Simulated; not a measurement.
# TiP, PBE +U: a self-consistent calculation at fixed positions

Program: an electronic-structure code (development build), plane waves with its own PAW datasets. The cell is a known structure type with other elements put in, at an estimated volume. It was generated, and needn't be a real material.

## Input

Lengths are in Å, energies in eV and positions fractional. Keys for the starting density, mixing and convergence are left out.

```yaml
crystal:
  lattice:
    - [0.0, 2.73245725, 2.73245725]
    - [2.73245725, 0.0, 2.73245725]
    - [2.73245725, 2.73245725, 0.0]
  atoms:
    - { symbol: Ti, position: [0.0, 0.0, 0.0], spin: 1.0 }
    - { symbol: P, position: [0.25, 0.25, 0.25] }
kpoints:
  mp_grid: { grid: [6, 6, 6], shift: [0.0, 0.0, 0.0] }
magnetization:
  spin_polarized: true
scf:
  occupations: { method: fermi_dirac }
hamiltonian:
  pseudopotentials: { kind: paw }
  xc: pbe
  hubbard:
    sites: [{ species: Ti, l: d, u_eff: 3.51 }]
    projectors: all-electron-ortho-atomic
basis:
  ecutwfc: 420
```

## Result

- Free energy: -3253.1216 eV per cell, -1626.5608 eV per atom (its zero depends on the PAW datasets)
- Energy extrapolated to zero smearing: -3253.1120 eV per cell
- Valence electrons: 17
- k-points at the start of the run: 112 (the crystal's symmetry wasn't imposed)
- Spin: collinear
- Total spin moment of the cell: about 1.0 μB

Electrons near each atom are the smooth valence density's integral over a sphere (radii in Å: Ti 1.40, P 1.39). The spheres may overlap, only waves up to 11 Å⁻¹ are summed, and the values aren't ionic charges. The spin moments are the program's own, from other spheres that don't overlap.

| Atom | Electrons | Spin moment, μB |
|---|---|---|
| Ti 1 | 11.02 | 0.84 |
| P 2 | 4.95 | -0.11 |

Eigenvalues of the Hubbard occupation matrices (spin up; spin down):

- Ti 1 3d: 0.09 0.30 0.31 0.42 0.80; 0.07 0.09 0.19 0.19 0.19

Long-wave Fourier components of the smooth valence density, as its integral over the cell times exp(-iG·r), in electrons:

| h k l | d, Å | Re | Im |
|---|---|---|---|
| 0 0 1 | 3.155 | 7.51 | -2.13 |
| 0 1 0 | 3.155 | 7.51 | -2.13 |
| 1 0 0 | 3.155 | 7.49 | -2.10 |
| 1 1 1 | 3.155 | 7.49 | 2.10 |
| 0 1 1 | 2.732 | 5.20 | 0.00 |
| 1 0 1 | 2.732 | 5.28 | 0.00 |
| 1 1 0 | 2.732 | 5.28 | 0.00 |
| 1 2 1 | 1.932 | 4.83 | 0.00 |
| 2 1 1 | 1.932 | 4.92 | 0.00 |
| 0 1 -1 | 1.932 | 5.03 | 0.00 |
| 1 0 -1 | 1.932 | 4.83 | 0.00 |
| 1 1 2 | 1.932 | 4.83 | 0.00 |
| 1 -1 0 | 1.932 | 4.83 | 0.00 |
| 0 1 2 | 1.648 | 3.58 | -0.13 |

This state isn't known to be the ground state.
